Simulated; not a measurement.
# Nb6Pt2, r2SCAN: a self-consistent calculation at fixed positions

Program: an electronic-structure code (development build), plane waves with its own PAW datasets. The cell matches entry 1537863 of the Crystallography Open Database, at 1.046 times its volume per atom.

## Input

Lengths are in Å, energies in eV and positions fractional. Keys for the starting density, mixing and convergence are left out.

```yaml
crystal:
  lattice:
    - [5.23619418, 0.0, 0.0]
    - [0.0, 5.23619418, 0.0]
    - [0.0, 0.0, 5.23619418]
  atoms:
    - { symbol: Nb, position: [0.25, 0.0, 0.5] }
    - { symbol: Nb, position: [0.5, 0.75, 0.0] }
    - { symbol: Nb, position: [0.75, 0.0, 0.5] }
    - { symbol: Nb, position: [0.5, 0.25, 0.0] }
    - { symbol: Nb, position: [0.0, 0.5, 0.75] }
    - { symbol: Nb, position: [0.0, 0.5, 0.25] }
    - { symbol: Pt, position: [0.0, 0.0, 0.0] }
    - { symbol: Pt, position: [0.5, 0.5, 0.5] }
kpoints:
  mp_grid: { grid: [4, 4, 4], shift: [0.5, 0.5, 0.5] }
magnetization:
  spin_polarized: false
scf:
  occupations: { method: methfessel_paxton, width: 0.0357 }
  lower_state_search: "off"
hamiltonian:
  pseudopotentials: { kind: paw }
  xc: r2scan
basis:
  ecutwfc: 500
```

## Result

- Free energy: -52458.8213 eV per cell, -6557.3527 eV per atom (its zero depends on the PAW datasets)
- Energy extrapolated to zero smearing: -52458.8214 eV per cell
- Valence electrons: 114
- k-points at the start of the run: 4
- Spin: not polarised

Electrons near each atom are the smooth valence density's integral over a sphere (radii in Å: Nb 1.40, Pt 1.40). The spheres may overlap, only waves up to 11 Å⁻¹ are summed, and the values aren't ionic charges.

| Atom | Electrons |
|---|---|
| Nb 1 | 11.38 |
| Nb 2 | 11.38 |
| Nb 3 | 11.38 |
| Nb 4 | 11.38 |
| Nb 5 | 11.38 |
| Nb 6 | 11.38 |
| Pt 7 | 17.12 |
| Pt 8 | 17.12 |

Long-wave Fourier components of the smooth valence density, as its integral over the cell times exp(-iG·r), in electrons:

| h k l | d, Å | Re | Im |
|---|---|---|---|
| 0 1 1 | 3.703 | 9.00 | 0.00 |
| 0 1 -1 | 3.703 | 9.00 | 0.00 |
| 1 0 1 | 3.703 | 9.00 | 0.00 |
| 1 0 -1 | 3.703 | 9.00 | 0.00 |
| 1 1 0 | 3.703 | 9.00 | 0.00 |
| 1 -1 0 | 3.703 | 9.00 | 0.00 |
| 0 0 2 | 2.618 | 30.5 | 0.00 |
| 0 2 0 | 2.618 | 30.5 | 0.00 |
| 2 0 0 | 2.618 | 30.5 | 0.00 |
| 0 1 2 | 2.342 | 19.3 | 0.00 |
| 0 1 -2 | 2.342 | 19.3 | 0.00 |
| 0 2 1 | 2.342 | -19.3 | 0.00 |
| 0 2 -1 | 2.342 | -19.3 | 0.00 |
| 1 0 2 | 2.342 | -19.3 | 0.00 |

This state isn't known to be the ground state.
